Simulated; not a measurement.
# F2TbPGe, PBEsol +U: a self-consistent calculation at fixed positions

Program: an electronic-structure code (development build), plane waves with its own PAW datasets. The cell is a crystal's, with a point defect. It was generated, and needn't be a real material.

## Input

Lengths are in Å, energies in eV and positions fractional. Keys for the starting density, mixing and convergence are left out.

```yaml
crystal:
  lattice:
    - [-0.028835, 3.98636, 0.062672]
    - [3.869756, -0.028835, -0.046311]
    - [1.97648, 1.902951, -4.797661]
  atoms:
    - { symbol: F, position: [0.742414, 0.226004, 0.518385] }
    - { symbol: F, position: [0.250902, 0.757342, 0.492166] }
    - { symbol: Tb, position: [0.959173, 0.025768, 0.015793] }
    - { symbol: P, position: [0.371693, 0.380291, 0.248632] }
    - { symbol: Ge, position: [0.650404, 0.652167, 0.741639] }
kpoints:
  mp_grid: { grid: [5, 5, 4], shift: [0.5, 0.0, 0.0] }
magnetization:
  spin_polarized: false
scf:
  occupations: { method: fermi_dirac }
hamiltonian:
  pseudopotentials: { kind: paw }
  xc: pbesol
  hubbard: { projectors: atomic, sites: [{ species: Tb, l: f, u_eff: 6.4 }] }
basis:
  ecutwfc: 420
```

## Result

- Free energy: -16422.8889 eV per cell, -3284.5778 eV per atom (its zero depends on the PAW datasets)
- Energy extrapolated to zero smearing: -16422.8208 eV per cell
- Valence electrons: 52
- k-points at the start of the run: 51
- Spin: not polarised

Electrons near each atom are the smooth valence density's integral over a sphere (radii in Å: F 0.96, Tb 1.40, P 1.39, Ge 1.40). The spheres may overlap, only waves up to 11 Å⁻¹ are summed, and the values aren't ionic charges.

| Atom | Electrons |
|---|---|
| F 1 | 6.67 |
| F 2 | 6.65 |
| Tb 3 | 16.79 |
| P 4 | 4.45 |
| Ge 5 | 12.96 |

Eigenvalues of the Hubbard occupation matrices (for one spin):

- Tb 3 4f: 0.01 0.01 0.19 1.00 1.00 1.00 1.00

Long-wave Fourier components of the smooth valence density, as its integral over the cell times exp(-iG·r), in electrons:

| h k l | d, Å | Re | Im |
|---|---|---|---|
| 0 0 1 | 4.803 | 2.06 | 7.26 |
| 1 0 0 | 3.722 | 4.42 | 10.2 |
| 1 0 1 | 3.640 | 2.14 | -2.85 |
| 0 1 1 | 3.618 | 2.39 | -8.17 |
| 0 1 0 | 3.560 | 5.99 | 4.89 |
| 1 -1 0 | 2.795 | 10.2 | 4.88 |
| 1 1 1 | 2.756 | 10.6 | -2.96 |
| 1 0 -1 | 2.535 | 18.5 | 7.47 |
| 0 1 2 | 2.495 | 15.0 | -9.16 |
| 1 0 2 | 2.459 | 17.3 | -5.07 |
| 1 -1 -1 | 2.458 | 17.6 | -2.72 |
| 0 1 -1 | 2.439 | 15.8 | 3.07 |
| 0 0 2 | 2.401 | 9.70 | -3.56 |
| 1 1 0 | 2.396 | 16.0 | -5.47 |

This state isn't known to be the ground state.
